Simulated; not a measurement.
# As4, PBE: a self-consistent calculation at fixed positions

Program: an electronic-structure code (development build), plane waves with its own PAW datasets. The cell is disordered. It was generated, and needn't be a real material.

## Input

Lengths are in Å, energies in eV and positions fractional. Keys for the starting density, mixing and convergence are left out.

```yaml
crystal:
  lattice:
    - [3.859105, 0.230382, 0.78264]
    - [-0.571732, 5.068753, 0.889361]
    - [-0.177421, -0.717342, 4.509083]
  atoms:
    - { symbol: As, position: [0.170364, 0.609124, 0.933341] }
    - { symbol: As, position: [0.737235, 0.635553, 0.479632] }
    - { symbol: As, position: [0.731998, 0.157241, 0.813441] }
    - { symbol: As, position: [0.188689, 0.06639, 0.285579] }
kpoints:
  mp_grid: { grid: [5, 4, 4], shift: [0.0, 0.5, 0.0] }
magnetization:
  spin_polarized: false
scf:
  occupations: { method: fermi_dirac }
  lower_state_search: "off"
hamiltonian:
  pseudopotentials: { kind: paw }
  xc: pbe
basis:
  ecutwfc: 420
```

## Result

- Free energy: -19422.5334 eV per cell, -4855.6334 eV per atom (its zero depends on the PAW datasets)
- Energy extrapolated to zero smearing: -19422.4919 eV per cell
- Valence electrons: 60
- k-points at the start of the run: 40
- Spin: not polarised

Electrons near each atom are the smooth valence density's integral over a sphere (radii in Å: As 1.40). The spheres may overlap, only waves up to 11 Å⁻¹ are summed, and the values aren't ionic charges.

| Atom | Electrons |
|---|---|
| As 1 | 13.69 |
| As 2 | 13.71 |
| As 3 | 13.66 |
| As 4 | 13.68 |

Long-wave Fourier components of the smooth valence density, as its integral over the cell times exp(-iG·r), in electrons:

| h k l | d, Å | Re | Im |
|---|---|---|---|
| 0 1 0 | 5.176 | 0.41 | 1.86 |
| 0 0 1 | 4.517 | 1.07 | 2.75 |
| 1 0 0 | 3.900 | 7.64 | 2.15 |
| 0 1 1 | 3.443 | 1.84 | -11.0 |
| 0 1 -1 | 3.365 | -2.71 | 2.28 |
| 1 0 1 | 3.197 | -9.79 | -15.2 |
| 1 -1 0 | 3.145 | -3.05 | -4.76 |
| 1 1 0 | 3.085 | 2.25 | -0.96 |
| 1 0 -1 | 2.756 | 16.2 | -8.79 |
| 1 -1 1 | 2.720 | -32.3 | -6.85 |
| 1 1 1 | 2.720 | -8.30 | 27.7 |
| 0 2 0 | 2.588 | 3.08 | -32.6 |
| 1 -1 -1 | 2.461 | -7.10 | 28.1 |
| 1 1 -1 | 2.405 | 27.2 | 9.93 |

This state isn't known to be the ground state.
